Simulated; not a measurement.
# Li2Cr4O8, a composed functional +U: a self-consistent calculation at fixed positions

Program: an electronic-structure code (development build), plane waves with its own PAW datasets. The cell is a known structure type with other elements put in, at an estimated volume. It was generated, and needn't be a real material.

## Input

Lengths are in Å, energies in eV and positions fractional. Keys for the starting density, mixing and convergence are left out.

```yaml
crystal:
  lattice:
    - [0.0, 4.048906, 4.048906]
    - [4.048906, 0.0, 4.048906]
    - [4.048906, 4.048906, 0.0]
  atoms:
    - { symbol: Li, position: [0.0, 0.0, 0.0] }
    - { symbol: Li, position: [0.25, 0.25, 0.25] }
    - { symbol: Cr, position: [0.625, 0.625, 0.625], spin: 3.0 }
    - { symbol: Cr, position: [0.125, 0.625, 0.625], spin: 3.0 }
    - { symbol: Cr, position: [0.625, 0.625, 0.125], spin: 3.0 }
    - { symbol: Cr, position: [0.625, 0.125, 0.625], spin: 3.0 }
    - { symbol: O, position: [0.3859, 0.3859, 0.3859] }
    - { symbol: O, position: [0.4077, 0.8641, 0.8641] }
    - { symbol: O, position: [0.3859, 0.3859, 0.8423] }
    - { symbol: O, position: [0.8641, 0.4077, 0.8641] }
    - { symbol: O, position: [0.8423, 0.3859, 0.3859] }
    - { symbol: O, position: [0.8641, 0.8641, 0.8641] }
    - { symbol: O, position: [0.3859, 0.8423, 0.3859] }
    - { symbol: O, position: [0.8641, 0.8641, 0.4077] }
kpoints:
  mp_grid: { grid: [4, 4, 4], shift: [0.0, 0.0, 0.0] }
magnetization:
  spin_polarized: true
scf:
  occupations: { method: methfessel_paxton, width: 0.1461 }
hamiltonian:
  pseudopotentials: { kind: paw }
  xc:
    exchange: { pbe: { weight: 1.0, kappa: 0.828, mu: 0.2591 } }
    correlation: lda
  hubbard:
    projectors: all-electron-ortho-atomic
    sites:
      - { species: Cr, l: d, u_eff: 3.12 }
      - { species: O, l: p, u_eff: 6.47 }
basis:
  ecutwfc: 420
```

## Result

- Free energy: -18687.0102 eV per cell, -1334.7864 eV per atom (its zero depends on the PAW datasets)
- Energy extrapolated to zero smearing: -18687.0122 eV per cell
- Valence electrons: 110
- k-points at the start of the run: 36 (the crystal's symmetry wasn't imposed)
- Spin: collinear
- Total spin moment of the cell: about 10.0 μB

Electrons near each atom are the smooth valence density's integral over a sphere (radii in Å: Li 1.40, Cr 1.40, O 0.95). The spheres may overlap, only waves up to 11 Å⁻¹ are summed, and the values aren't ionic charges. The spin moments are the program's own, from other spheres that don't overlap.

| Atom | Electrons | Spin moment, μB |
|---|---|---|
| Li 1 | 3.96 | 0.00 |
| Li 2 | 3.96 | 0.00 |
| Cr 3 | 14.33 | 2.14 |
| Cr 4 | 14.33 | 2.14 |
| Cr 5 | 14.37 | 2.26 |
| Cr 6 | 14.37 | 2.26 |
| O 7 | 5.90 | -0.07 |
| O 8 | 5.90 | -0.07 |
| O 9 | 5.90 | -0.08 |
| O 10 | 5.90 | -0.08 |
| O 11 | 5.90 | -0.07 |
| O 12 | 5.90 | -0.07 |
| O 13 | 5.90 | -0.08 |
| O 14 | 5.90 | -0.08 |

Long-wave Fourier components of the smooth valence density, as its integral over the cell times exp(-iG·r), in electrons:

| h k l | d, Å | Re | Im |
|---|---|---|---|
| 0 0 1 | 4.675 | -16.8 | 16.8 |
| 0 1 0 | 4.675 | -16.8 | 16.8 |
| 1 0 0 | 4.675 | -16.8 | 16.8 |
| 1 1 1 | 4.675 | -16.8 | -16.8 |
| 0 1 1 | 4.049 | 0.00 | 0.13 |
| 0 1 -1 | 2.863 | 4.34 | 0.00 |
| 1 0 -1 | 2.863 | 4.50 | 0.00 |
| 1 1 2 | 2.863 | 4.50 | 0.00 |
| 1 2 1 | 2.863 | 4.50 | 0.00 |
| 1 -1 0 | 2.863 | 4.50 | 0.00 |
| 2 1 1 | 2.863 | 4.40 | 0.00 |
| 0 1 2 | 2.442 | 12.1 | 12.1 |
| 0 2 1 | 2.442 | 12.1 | 12.1 |
| 1 0 2 | 2.442 | 12.1 | 12.1 |

This state isn't known to be the ground state.
